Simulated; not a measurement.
# BePd, PBE with spin-orbit coupling: a self-consistent calculation at fixed positions

Program: an electronic-structure code (development build), plane waves with its own PAW datasets. The cell matches entry 9008808 of the Crystallography Open Database, at 1.041 times its volume per atom.

## Input

Lengths are in Å, energies in eV and positions fractional. Keys for the starting density, mixing and convergence are left out.

```yaml
crystal:
  lattice:
    - [2.85124616, 0.0, 0.0]
    - [0.0, 2.85124616, 0.0]
    - [0.0, 0.0, 2.85124616]
  atoms:
    - { symbol: Be, position: [0.0, 0.0, 0.0] }
    - { symbol: Pd, position: [0.5, 0.5, 0.5], spin: 1, spin_axis: [0.0, 0.0, 1.0] }
kpoints:
  mp_grid: { grid: [6, 6, 6], shift: [0.0, 0.0, 0.0] }
magnetization:
  noncollinear: true
  spin_orbit: true
scf:
  occupations: { method: fermi_dirac }
hamiltonian:
  pseudopotentials: { kind: paw_fr }
  xc: pbe
basis:
  ecutwfc: 420
```

## Result

- Free energy: -7068.8152 eV per cell, -3534.4076 eV per atom (its zero depends on the PAW datasets)
- Energy extrapolated to zero smearing: -7068.8004 eV per cell
- Valence electrons: 20
- k-points at the start of the run: 40
- Spin: spinor wavefunctions, with every site's spin moment under 0.01 μB

Electrons near each atom are the smooth valence density's integral over a sphere (radii in Å: Be 1.31, Pd 1.40). The spheres may overlap, only waves up to 11 Å⁻¹ are summed, and the values aren't ionic charges.

| Atom | Electrons |
|---|---|
| Be 1 | 2.07 |
| Pd 2 | 17.52 |

Long-wave Fourier components of the smooth valence density, as its integral over the cell times exp(-iG·r), in electrons:

| h k l | d, Å | Re | Im |
|---|---|---|---|
| 0 0 1 | 2.851 | -10.7 | 0.00 |
| 0 1 0 | 2.851 | -10.7 | 0.00 |
| 1 0 0 | 2.851 | -10.7 | 0.00 |
| 0 1 1 | 2.016 | 7.47 | 0.00 |
| 0 1 -1 | 2.016 | 7.47 | 0.00 |
| 1 0 1 | 2.016 | 7.47 | 0.00 |
| 1 0 -1 | 2.016 | 7.47 | 0.00 |
| 1 1 0 | 2.016 | 7.47 | 0.00 |
| 1 -1 0 | 2.016 | 7.47 | 0.00 |
| 1 1 1 | 1.646 | -5.28 | 0.00 |
| 1 1 -1 | 1.646 | -5.28 | 0.00 |
| 1 -1 1 | 1.646 | -5.28 | 0.00 |
| 1 -1 -1 | 1.646 | -5.28 | 0.00 |
| 0 0 2 | 1.426 | 3.62 | 0.00 |

This state isn't known to be the ground state.
